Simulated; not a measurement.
# CaNiN2O6, a composed functional: a self-consistent calculation at fixed positions

Program: an electronic-structure code (development build), plane waves with its own PAW datasets. The cell is a known structure type with other elements put in, at an estimated volume. It was generated, and needn't be a real material.

## Input

Lengths are in Å, energies in eV and positions fractional. Keys for the starting density, mixing and convergence are left out.

```yaml
crystal:
  lattice:
    - [2.3780267, 4.11886272, 0.0]
    - [-2.3780267, 4.11886272, 0.0]
    - [0.0, -2.74590517, 5.31017703]
  atoms:
    - { symbol: Ca, position: [0.0, 0.0, 0.0] }
    - { symbol: Ni, position: [0.5, 0.5, 0.5] }
    - { symbol: "N", position: [0.24305, 0.24305, 0.72915] }
    - { symbol: "N", position: [0.75695, 0.75695, 0.27085] }
    - { symbol: O, position: [0.48975, 0.96165, 0.73245] }
    - { symbol: O, position: [0.28105, 0.48975, 0.73245] }
    - { symbol: O, position: [0.96165, 0.28105, 0.73245] }
    - { symbol: O, position: [0.51025, 0.03835, 0.26755] }
    - { symbol: O, position: [0.71895, 0.51025, 0.26755] }
    - { symbol: O, position: [0.03835, 0.71895, 0.26755] }
kpoints:
  mp_grid: { grid: [5, 5, 4], shift: [0.5, 0.5, 0.0] }
magnetization:
  spin_polarized: false
scf:
  occupations: { method: fermi_dirac }
  lower_state_search: "off"
hamiltonian:
  pseudopotentials: { kind: paw }
  xc: { exchange: rpbe, correlation: lda }
basis:
  ecutwfc: 420
```

## Result

- Free energy: -11954.9287 eV per cell, -1195.4929 eV per atom (its zero depends on the PAW datasets)
- Energy extrapolated to zero smearing: -11954.8667 eV per cell
- Valence electrons: 74
- k-points at the start of the run: 51
- Spin: not polarised

Electrons near each atom are the smooth valence density's integral over a sphere (radii in Å: Ca 1.40, Ni 1.38, N 1.02, O 0.95). The spheres may overlap, only waves up to 11 Å⁻¹ are summed, and the values aren't ionic charges.

| Atom | Electrons |
|---|---|
| Ca 1 | 8.53 |
| Ni 2 | 17.73 |
| N 3 | 6.71 |
| N 4 | 6.71 |
| O 5 | 6.07 |
| O 6 | 6.07 |
| O 7 | 6.07 |
| O 8 | 6.07 |
| O 9 | 6.07 |
| O 10 | 6.07 |

Long-wave Fourier components of the smooth valence density, as its integral over the cell times exp(-iG·r), in electrons:

| h k l | d, Å | Re | Im |
|---|---|---|---|
| 0 0 1 | 5.310 | -13.1 | 0.00 |
| 0 1 0 | 3.988 | -10.2 | 0.00 |
| 1 0 0 | 3.988 | -10.2 | 0.00 |
| 1 1 -1 | 3.988 | -10.2 | 0.00 |
| 0 1 -1 | 3.659 | 6.76 | 0.00 |
| 1 0 -1 | 3.659 | 6.76 | 0.00 |
| 1 1 0 | 3.659 | 6.76 | 0.00 |
| 0 1 1 | 2.863 | 31.4 | 0.00 |
| 1 0 1 | 2.863 | 31.4 | 0.00 |
| 1 1 -2 | 2.863 | 31.4 | 0.00 |
| 0 0 2 | 2.655 | -11.2 | 0.00 |
| 0 1 -2 | 2.520 | -3.58 | 0.00 |
| 1 0 -2 | 2.520 | -3.58 | 0.00 |
| 1 1 1 | 2.520 | -3.58 | 0.00 |

This state isn't known to be the ground state.
